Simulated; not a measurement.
# SbNaF6, r2SCAN0: a self-consistent calculation at fixed positions

Program: an electronic-structure code (development build), plane waves with its own PAW datasets. The cell matches entry 2101697 of the Crystallography Open Database, at 1.045 times its volume per atom.

## Input

Lengths are in Å, energies in eV and positions fractional. Keys for the starting density, mixing and convergence are left out.

```yaml
crystal:
  lattice:
    - [0.0, 4.159711, 4.159711]
    - [4.159711, 0.0, 4.159711]
    - [4.159711, 4.159711, 0.0]
  atoms:
    - { symbol: Sb, position: [0.0, 0.0, 0.0] }
    - { symbol: Na, position: [0.5, 0.5, 0.5] }
    - { symbol: F, position: [0.774, 0.226, 0.226] }
    - { symbol: F, position: [0.226, 0.774, 0.226] }
    - { symbol: F, position: [0.226, 0.774, 0.774] }
    - { symbol: F, position: [0.774, 0.226, 0.774] }
    - { symbol: F, position: [0.226, 0.226, 0.774] }
    - { symbol: F, position: [0.774, 0.774, 0.226] }
kpoints:
  mp_grid: { grid: [2, 2, 2], shift: [0, 0, 0] }
magnetization:
  spin_polarized: false
scf:
  occupations: { method: fermi_dirac }
hamiltonian:
  pseudopotentials: { kind: paw }
  xc: r2scan0
basis:
  ecutwfc: 500
```

## Result

The hybrid ran on the mesh above. Its free energy and density were then corrected to a 4×4×4 mesh, by adding the change that an r2SCAN run showed between the two meshes.

- Free energy: -12847.7081 eV per cell, -1605.9635 eV per atom (its zero depends on the PAW datasets)
- Valence electrons: 66
- k-points at the start of the run: 3
- Spin: not polarised

Electrons near each atom are the smooth valence density's integral over a sphere (radii in Å: Sb 1.40, Na 1.40, F 0.96). The spheres may overlap, only waves up to 11 Å⁻¹ are summed, and the values aren't ionic charges.

| Atom | Electrons |
|---|---|
| Sb 1 | 14.40 |
| Na 2 | 8.34 |
| F 3 | 6.81 |
| F 4 | 6.81 |
| F 5 | 6.81 |
| F 6 | 6.81 |
| F 7 | 6.81 |
| F 8 | 6.81 |

Long-wave Fourier components of the smooth valence density, as its integral over the cell times exp(-iG·r), in electrons:

| h k l | d, Å | Re | Im |
|---|---|---|---|
| 0 0 1 | 4.803 | 9.42 | 0.00 |
| 0 1 0 | 4.803 | 9.42 | 0.00 |
| 1 0 0 | 4.803 | 9.42 | 0.00 |
| 1 1 1 | 4.803 | 9.42 | 0.00 |
| 0 1 1 | 4.160 | 30.9 | 0.00 |
| 1 0 1 | 4.160 | 30.9 | 0.00 |
| 1 1 0 | 4.160 | 30.9 | 0.00 |
| 0 1 -1 | 2.941 | 5.15 | 0.00 |
| 1 0 -1 | 2.941 | 5.15 | 0.00 |
| 1 1 2 | 2.941 | 5.15 | 0.00 |
| 1 -1 0 | 2.941 | 5.15 | 0.00 |
| 1 2 1 | 2.941 | 5.15 | 0.00 |
| 2 1 1 | 2.941 | 5.15 | 0.00 |
| 0 0 2 | 2.402 | -14.0 | 0.00 |

This state isn't known to be the ground state.
